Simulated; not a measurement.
# Cd2S2O7, PBE: a self-consistent calculation at fixed positions

Program: an electronic-structure code (development build), plane waves with its own PAW datasets. The cell is a known structure type with other elements put in, then strained and with its atoms displaced. It was generated, and needn't be a real material.

## Input

Lengths are in Å, energies in eV and positions fractional. Keys for the starting density, mixing and convergence are left out.

```yaml
crystal:
  lattice:
    - [3.288135, 4.363186, 0.058575]
    - [3.295556, -4.368901, -0.068709]
    - [1.054326, -0.068775, -4.637489]
  atoms:
    - { symbol: Cd, position: [0.295045, 0.698286, 0.01294] }
    - { symbol: Cd, position: [0.6885, 0.302689, 0.025264] }
    - { symbol: S, position: [0.226882, 0.225319, 0.594297] }
    - { symbol: S, position: [0.761464, 0.801609, 0.414003] }
    - { symbol: O, position: [0.986197, 0.008459, 0.507456] }
    - { symbol: O, position: [0.388639, 0.405841, 0.262556] }
    - { symbol: O, position: [0.603468, 0.602804, 0.726112] }
    - { symbol: O, position: [0.386929, 0.067285, 0.797071] }
    - { symbol: O, position: [0.932459, 0.612076, 0.215463] }
    - { symbol: O, position: [0.626276, 0.931334, 0.193216] }
    - { symbol: O, position: [0.088705, 0.389059, 0.800637] }
kpoints:
  mp_grid: { grid: [4, 4, 4], shift: [0.5, 0.5, 0.5] }
magnetization:
  spin_polarized: false
scf:
  occupations: { method: cold, width: 0.0181 }
  lower_state_search: "off"
hamiltonian:
  pseudopotentials: { kind: paw }
  xc: pbe
basis:
  ecutwfc: 420
```

## Result

- Free energy: -22272.8857 eV per cell, -2024.8078 eV per atom (its zero depends on the PAW datasets)
- Energy extrapolated to zero smearing: -22272.8857 eV per cell
- Valence electrons: 94
- k-points at the start of the run: 32
- Spin: not polarised

Electrons near each atom are the smooth valence density's integral over a sphere (radii in Å: Cd 1.40, S 1.32, O 0.95). The spheres may overlap, only waves up to 11 Å⁻¹ are summed, and the values aren't ionic charges.

| Atom | Electrons |
|---|---|
| Cd 1 | 19.23 |
| Cd 2 | 19.05 |
| S 3 | 7.06 |
| S 4 | 7.49 |
| O 5 | 5.98 |
| O 6 | 5.76 |
| O 7 | 5.73 |
| O 8 | 5.78 |
| O 9 | 5.66 |
| O 10 | 5.92 |
| O 11 | 5.73 |

Long-wave Fourier components of the smooth valence density, as its integral over the cell times exp(-iG·r), in electrons:

| h k l | d, Å | Re | Im |
|---|---|---|---|
| 1 0 0 | 5.183 | -11.7 | -0.62 |
| 0 1 0 | 5.159 | -11.1 | -0.10 |
| 0 0 1 | 4.634 | 26.0 | -3.61 |
| 1 -1 0 | 4.365 | -10.5 | 1.09 |
| 0 1 1 | 3.844 | -7.60 | 1.68 |
| 1 0 1 | 3.774 | -5.41 | -0.80 |
| 1 -1 -1 | 3.225 | -33.6 | -4.67 |
| 1 1 0 | 3.209 | 12.5 | 2.70 |
| 1 0 -1 | 3.205 | -21.4 | -2.00 |
| 0 1 -1 | 3.153 | -18.2 | -1.44 |
| 1 -1 1 | 3.132 | -33.3 | 1.54 |
| 1 1 1 | 2.966 | 34.3 | -1.84 |
| 2 -1 0 | 2.655 | 16.5 | 2.74 |
| 1 -2 0 | 2.645 | 16.7 | 1.83 |

This state isn't known to be the ground state.
